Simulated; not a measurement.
# BiKS2, PBEsol: a self-consistent calculation at fixed positions

Program: an electronic-structure code (development build), plane waves with its own PAW datasets. The cell is a known structure type with other elements put in, then strained and with its atoms displaced. It was generated, and needn't be a real material.

## Input

Lengths are in Å, energies in eV and positions fractional. Keys for the starting density, mixing and convergence are left out.

```yaml
crystal:
  lattice:
    - [4.112431, 0.002673, 0.019867]
    - [-2.053901, 3.606659, 0.020074]
    - [-2.019681, 1.263698, 7.565499]
  atoms:
    - { symbol: Bi, position: [0.513789, 0.490074, 0.499912] }
    - { symbol: K, position: [0.997097, 0.002499, 0.998485] }
    - { symbol: S, position: [0.226236, 0.763632, 0.713722] }
    - { symbol: S, position: [0.754888, 0.243798, 0.2805] }
kpoints:
  mp_grid: { grid: [5, 5, 3], shift: [0.0, 0.5, 0.5] }
magnetization:
  spin_polarized: false
scf:
  occupations: { method: gaussian, width: 0.0301 }
  lower_state_search: "off"
hamiltonian:
  pseudopotentials: { kind: paw }
  xc: pbesol
basis:
  ecutwfc: 420
```

## Result

- Free energy: -15531.0550 eV per cell, -3882.7637 eV per atom (its zero depends on the PAW datasets)
- Energy extrapolated to zero smearing: -15531.0550 eV per cell
- Valence electrons: 36
- k-points at the start of the run: 38
- Spin: not polarised

Electrons near each atom are the smooth valence density's integral over a sphere (radii in Å: Bi 1.40, K 1.40, S 1.32). The spheres may overlap, only waves up to 11 Å⁻¹ are summed, and the values aren't ionic charges.

| Atom | Electrons |
|---|---|
| Bi 1 | 12.57 |
| K 2 | 7.84 |
| S 3 | 5.21 |
| S 4 | 5.20 |

Long-wave Fourier components of the smooth valence density, as the integral over the cell of the density times exp(-iG·r), in electrons:

| h k l | d, Å | Re | Im |
|---|---|---|---|
| 0 0 1 | 7.564 | -7.50 | 0.02 |
| 0 0 2 | 3.782 | 8.89 | -0.12 |
| 0 1 0 | 3.554 | -2.92 | -0.65 |
| 1 0 0 | 3.540 | -2.70 | 0.90 |
| 1 -1 -1 | 3.527 | -2.84 | 1.48 |
| 0 1 1 | 3.455 | 8.09 | 0.56 |
| 1 -1 0 | 3.406 | 8.01 | -1.64 |
| 1 0 -1 | 3.393 | 8.03 | -0.98 |
| 1 0 1 | 3.047 | 18.2 | -0.12 |
| 1 -1 -2 | 3.022 | 18.0 | -0.84 |
| 0 1 -1 | 3.022 | 18.1 | 0.14 |
| 0 1 2 | 2.847 | -0.93 | -0.43 |
| 1 -1 1 | 2.807 | -0.86 | 1.45 |
| 1 0 -2 | 2.786 | -1.04 | 0.66 |

This state isn't known to be the ground state.
